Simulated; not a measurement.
# Pt4Ba2Ag8, r2SCAN: a self-consistent calculation at fixed positions

Program: an electronic-structure code (development build), plane waves with its own PAW datasets. The cell is a known structure type with other elements put in, at an estimated volume. It was generated, and needn't be a real material.

## Input

Lengths are in Å, energies in eV and positions fractional. Keys for the starting density, mixing and convergence are left out.

```yaml
crystal:
  lattice:
    - [8.020945, 0.0, 0.0]
    - [0.0, 8.020945, 0.0]
    - [0.0, 0.0, 4.275333]
  atoms:
    - { symbol: Pt, position: [0.27762, 0.27762, 0.0] }
    - { symbol: Pt, position: [0.22238, 0.77762, 0.5] }
    - { symbol: Pt, position: [0.72238, 0.72238, 0.0] }
    - { symbol: Pt, position: [0.77762, 0.22238, 0.5] }
    - { symbol: Ba, position: [0.0, 0.0, 0.0] }
    - { symbol: Ba, position: [0.5, 0.5, 0.5] }
    - { symbol: Ag, position: [0.84349, 0.4097, 0.0] }
    - { symbol: Ag, position: [0.0903, 0.34349, 0.5] }
    - { symbol: Ag, position: [0.15651, 0.5903, 0.0] }
    - { symbol: Ag, position: [0.9097, 0.65651, 0.5] }
    - { symbol: Ag, position: [0.34349, 0.0903, 0.5] }
    - { symbol: Ag, position: [0.5903, 0.15651, 0.0] }
    - { symbol: Ag, position: [0.65651, 0.9097, 0.5] }
    - { symbol: Ag, position: [0.4097, 0.84349, 0.0] }
kpoints:
  mp_grid: { grid: [3, 3, 4], shift: [0.5, 0.5, 0.5] }
magnetization:
  spin_polarized: false
scf:
  occupations: { method: fermi_dirac }
  lower_state_search: "off"
hamiltonian:
  pseudopotentials: { kind: paw }
  xc: r2scan
basis:
  ecutwfc: 500
```

## Result

- Free energy: -122910.7615 eV per cell, -8779.3401 eV per atom (its zero depends on the PAW datasets)
- Energy extrapolated to zero smearing: -122910.6883 eV per cell
- Valence electrons: 244
- k-points at the start of the run: 6
- Spin: not polarised

Electrons near each atom are the smooth valence density's integral over a sphere (radii in Å: Pt 1.40, Ba 1.40, Ag 1.40). The spheres may overlap, only waves up to 11 Å⁻¹ are summed, and the values aren't ionic charges.

| Atom | Electrons |
|---|---|
| Pt 1 | 17.13 |
| Pt 2 | 17.13 |
| Pt 3 | 17.13 |
| Pt 4 | 17.13 |
| Ba 5 | 7.42 |
| Ba 6 | 7.42 |
| Ag 7 | 18.21 |
| Ag 8 | 18.21 |
| Ag 9 | 18.21 |
| Ag 10 | 18.21 |
| Ag 11 | 18.21 |
| Ag 12 | 18.21 |
| Ag 13 | 18.21 |
| Ag 14 | 18.21 |

Long-wave Fourier components of the smooth valence density, as its integral over the cell times exp(-iG·r), in electrons:

| h k l | d, Å | Re | Im |
|---|---|---|---|
| 1 1 0 | 5.672 | -46.7 | 0.00 |
| 1 -1 0 | 5.672 | -46.7 | 0.00 |
| 0 2 0 | 4.011 | -38.3 | 0.00 |
| 2 0 0 | 4.011 | -38.3 | 0.00 |
| 0 1 1 | 3.773 | -16.1 | 0.00 |
| 0 1 -1 | 3.773 | -16.1 | 0.00 |
| 1 0 1 | 3.773 | -16.1 | 0.00 |
| 1 0 -1 | 3.773 | -16.1 | 0.00 |
| 1 2 0 | 3.587 | 2.33 | 0.00 |
| 1 -2 0 | 3.587 | -2.33 | 0.00 |
| 2 1 0 | 3.587 | 2.33 | 0.00 |
| 2 -1 0 | 3.587 | -2.33 | 0.00 |
| 1 1 1 | 3.414 | 1.95 | 0.00 |
| 1 1 -1 | 3.414 | 1.95 | 0.00 |

This state isn't known to be the ground state.
